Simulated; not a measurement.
# ThC2, PBE: a self-consistent calculation at fixed positions

Program: an electronic-structure code (development build), plane waves with its own PAW datasets. The cell is a known structure type with other elements put in, then strained and with its atoms displaced. It was generated, and needn't be a real material.

## Input

Lengths are in Å, energies in eV and positions fractional. Keys for the starting density, mixing and convergence are left out.

```yaml
crystal:
  lattice:
    - [-0.000566, 2.824265, 2.829782]
    - [2.826725, 0.004793, 2.824423]
    - [2.812264, 2.804445, 0.019253]
  atoms:
    - { symbol: Th, position: [0.994435, 0.966772, 0.996524] }
    - { symbol: C, position: [0.226622, 0.239904, 0.274133] }
    - { symbol: C, position: [0.81483, 0.642695, 0.719641] }
kpoints:
  mp_grid: { grid: [6, 6, 6], shift: [0.0, 0.0, 0.5] }
magnetization:
  spin_polarized: false
scf:
  occupations: { method: fermi_dirac }
  lower_state_search: "off"
hamiltonian:
  pseudopotentials: { kind: paw }
  xc: pbe
basis:
  ecutwfc: 420
```

## Result

- Free energy: -13731.4414 eV per cell, -4577.1471 eV per atom (its zero depends on the PAW datasets)
- Energy extrapolated to zero smearing: -13731.4009 eV per cell
- Valence electrons: 20
- k-points at the start of the run: 108
- Spin: not polarised

Electrons near each atom are the smooth valence density's integral over a sphere (radii in Å: Th 1.40, C 1.06). The spheres may overlap, only waves up to 11 Å⁻¹ are summed, and the values aren't ionic charges.

| Atom | Electrons |
|---|---|
| Th 1 | 8.99 |
| C 2 | 3.63 |
| C 3 | 3.68 |

Long-wave Fourier components of the smooth valence density, as the integral over the cell of the density times exp(-iG·r), in electrons:

| h k l | d, Å | Re | Im |
|---|---|---|---|
| 1 0 0 | 3.262 | 6.01 | -0.02 |
| 1 1 1 | 3.261 | 5.43 | 1.46 |
| 0 1 0 | 3.254 | 2.98 | 0.36 |
| 0 0 1 | 3.232 | 3.61 | 0.09 |
| 0 1 1 | 2.820 | -0.33 | -0.73 |
| 1 1 0 | 2.817 | -0.92 | -0.22 |
| 1 0 1 | 2.812 | -0.91 | 0.69 |
| 2 1 1 | 1.999 | 3.24 | 0.60 |
| 1 2 1 | 1.998 | 2.58 | 1.69 |
| 1 -1 0 | 1.996 | 2.73 | -1.13 |
| 1 0 -1 | 1.988 | 3.07 | -0.31 |
| 1 1 2 | 1.986 | 3.05 | 0.88 |
| 0 1 -1 | 1.982 | 3.07 | 0.98 |
| 2 2 1 | 1.704 | -0.09 | -0.03 |

This state isn't known to be the ground state.
